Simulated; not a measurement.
# O2Na5SNi, r2SCAN: a self-consistent calculation at fixed positions

Program: an electronic-structure code (development build), plane waves with its own PAW datasets. The cell is disordered. It was generated, and needn't be a real material.

## Input

Lengths are in Å, energies in eV and positions fractional. Keys for the starting density, mixing and convergence are left out.

```yaml
crystal:
  lattice:
    - [5.93408, 0.48565, 0.848204]
    - [-0.593005, 6.012686, -0.998839]
    - [0.29711, 0.21828, 5.357112]
  atoms:
    - { symbol: O, position: [0.96568, 0.375114, 0.63819] }
    - { symbol: O, position: [0.361605, 0.931673, 0.356403] }
    - { symbol: Na, position: [0.866353, 0.664166, 0.3873] }
    - { symbol: Na, position: [0.586168, 0.199676, 0.606716] }
    - { symbol: Na, position: [0.660345, 0.846055, 0.959984] }
    - { symbol: Na, position: [0.054373, 0.128035, 0.221129] }
    - { symbol: S, position: [0.040558, 0.054588, 0.713536] }
    - { symbol: Na, position: [0.298781, 0.63424, 0.645203] }
    - { symbol: Ni, position: [0.396124, 0.457754, 0.084638] }
kpoints:
  mp_grid: { grid: [3, 3, 4], shift: [0.0, 0.0, 0.0] }
magnetization:
  spin_polarized: false
scf:
  occupations: { method: tetrahedron }
  lower_state_search: "off"
hamiltonian:
  pseudopotentials: { kind: paw }
  xc: r2scan
basis:
  ecutwfc: 500
```

## Result

- Free energy: -15326.9373 eV per cell, -1702.9930 eV per atom (its zero depends on the PAW datasets)
- Valence electrons: 81
- k-points at the start of the run: 19
- Spin: not polarised

Electrons near each atom are the smooth valence density's integral over a sphere (radii in Å: O 0.95, Na 1.40, S 1.32, Ni 1.38). The spheres may overlap, only waves up to 11 Å⁻¹ are summed, and the values aren't ionic charges.

| Atom | Electrons |
|---|---|
| O 1 | 5.44 |
| O 2 | 5.41 |
| Na 3 | 8.18 |
| Na 4 | 8.26 |
| Na 5 | 8.29 |
| Na 6 | 8.31 |
| S 7 | 5.11 |
| Na 8 | 8.27 |
| Ni 9 | 17.10 |

Long-wave Fourier components of the smooth valence density, as its integral over the cell times exp(-iG·r), in electrons:

| h k l | d, Å | Re | Im |
|---|---|---|---|
| 0 1 0 | 6.073 | -7.13 | -1.66 |
| 1 0 0 | 5.894 | -7.35 | -8.07 |
| 0 0 1 | 5.223 | -1.94 | -3.67 |
| 1 0 1 | 4.354 | -18.1 | -3.27 |
| 1 -1 0 | 4.260 | 11.3 | 11.4 |
| 0 1 -1 | 4.225 | -6.49 | -0.34 |
| 1 1 0 | 4.200 | 5.32 | 5.59 |
| 1 -1 1 | 3.744 | 19.6 | 0.09 |
| 0 1 1 | 3.739 | -3.95 | 0.21 |
| 1 0 -1 | 3.577 | -6.94 | -2.51 |
| 1 1 1 | 3.363 | -1.76 | 9.77 |
| 1 1 -1 | 3.190 | 8.56 | 3.60 |
| 0 2 0 | 3.036 | 5.28 | -3.57 |
| 1 -1 -1 | 2.985 | 28.9 | 31.0 |

This state isn't known to be the ground state.
